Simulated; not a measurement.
# Yb2C2N6H6, PBE: a self-consistent calculation at fixed positions

Program: an electronic-structure code (development build), plane waves with its own PAW datasets. The cell is strained, with displaced atoms. It was generated, and needn't be a real material.

## Input

Lengths are in Å, energies in eV and positions fractional. Keys for the starting density, mixing and convergence are left out.

```yaml
crystal:
  lattice:
    - [2.718483, 4.63733, 0.041172]
    - [-2.60152, 4.569795, -0.02245]
    - [0.080687, 0.013709, 6.751433]
  atoms:
    - { symbol: Yb, position: [0.983026, 0.016691, 0.008195] }
    - { symbol: Yb, position: [0.988505, 0.013046, 0.511632] }
    - { symbol: C, position: [0.343414, 0.311639, 0.263873] }
    - { symbol: C, position: [0.673167, 0.668603, 0.744352] }
    - { symbol: "N", position: [0.306404, 0.083414, 0.245425] }
    - { symbol: "N", position: [0.907452, 0.388835, 0.752111] }
    - { symbol: "N", position: [0.620322, 0.313067, 0.231653] }
    - { symbol: "N", position: [0.665308, 0.929396, 0.74393] }
    - { symbol: "N", position: [0.064694, 0.608819, 0.241922] }
    - { symbol: "N", position: [0.419719, 0.676361, 0.748985] }
    - { symbol: H, position: [0.521592, 0.88714, 0.264891] }
    - { symbol: H, position: [0.045946, 0.509092, 0.746988] }
    - { symbol: H, position: [0.578506, 0.511654, 0.238112] }
    - { symbol: H, position: [0.484617, 0.056721, 0.728403] }
    - { symbol: H, position: [0.894702, 0.584667, 0.24712] }
    - { symbol: H, position: [0.441981, 0.431484, 0.779836] }
kpoints:
  mp_grid: { grid: [4, 4, 3], shift: [0.5, 0.5, 0.0] }
magnetization:
  spin_polarized: false
scf:
  occupations: { method: fermi_dirac }
  lower_state_search: "off"
hamiltonian:
  pseudopotentials: { kind: paw }
  xc: pbe
basis:
  ecutwfc: 420
```

## Result

- Free energy: -30495.1660 eV per cell, -1905.9479 eV per atom (its zero depends on the PAW datasets)
- Energy extrapolated to zero smearing: -30495.1051 eV per cell
- Valence electrons: 92
- k-points at the start of the run: 24
- Spin: not polarised

Electrons near each atom are the smooth valence density's integral over a sphere (radii in Å: Yb 1.40, C 1.06, N 1.02, H 0.66). The spheres may overlap, only waves up to 11 Å⁻¹ are summed, and the values aren't ionic charges.

| Atom | Electrons |
|---|---|
| Yb 1 | 22.09 |
| Yb 2 | 22.06 |
| C 3 | 4.62 |
| C 4 | 5.23 |
| N 5 | 5.36 |
| N 6 | 5.23 |
| N 7 | 5.29 |
| N 8 | 5.57 |
| N 9 | 5.18 |
| N 10 | 5.21 |
| H 11 | 0.82 |
| H 12 | 0.73 |
| H 13 | 1.10 |
| H 14 | 1.30 |
| H 15 | 1.04 |
| H 16 | 0.66 |

Long-wave Fourier components of the smooth valence density, as its integral over the cell times exp(-iG·r), in electrons:

| h k l | d, Å | Re | Im |
|---|---|---|---|
| 0 0 1 | 6.750 | 0.43 | 0.51 |
| 1 0 0 | 4.656 | 32.3 | 5.31 |
| 1 1 0 | 4.602 | 32.4 | -1.35 |
| 0 1 0 | 4.555 | 32.9 | -3.94 |
| 1 0 1 | 3.874 | -9.60 | -0.18 |
| 1 1 1 | 3.809 | 10.1 | 0.68 |
| 0 1 -1 | 3.809 | 8.76 | -1.02 |
| 1 1 -1 | 3.796 | -8.46 | -0.02 |
| 1 0 -1 | 3.792 | 9.58 | 1.71 |
| 0 1 1 | 3.743 | -9.81 | -0.64 |
| 0 0 2 | 3.375 | 4.17 | -5.79 |
| 1 0 2 | 2.763 | 37.2 | -2.08 |
| 0 1 -2 | 2.736 | 35.5 | 1.08 |
| 1 1 2 | 2.726 | 36.2 | -3.15 |

This state isn't known to be the ground state.
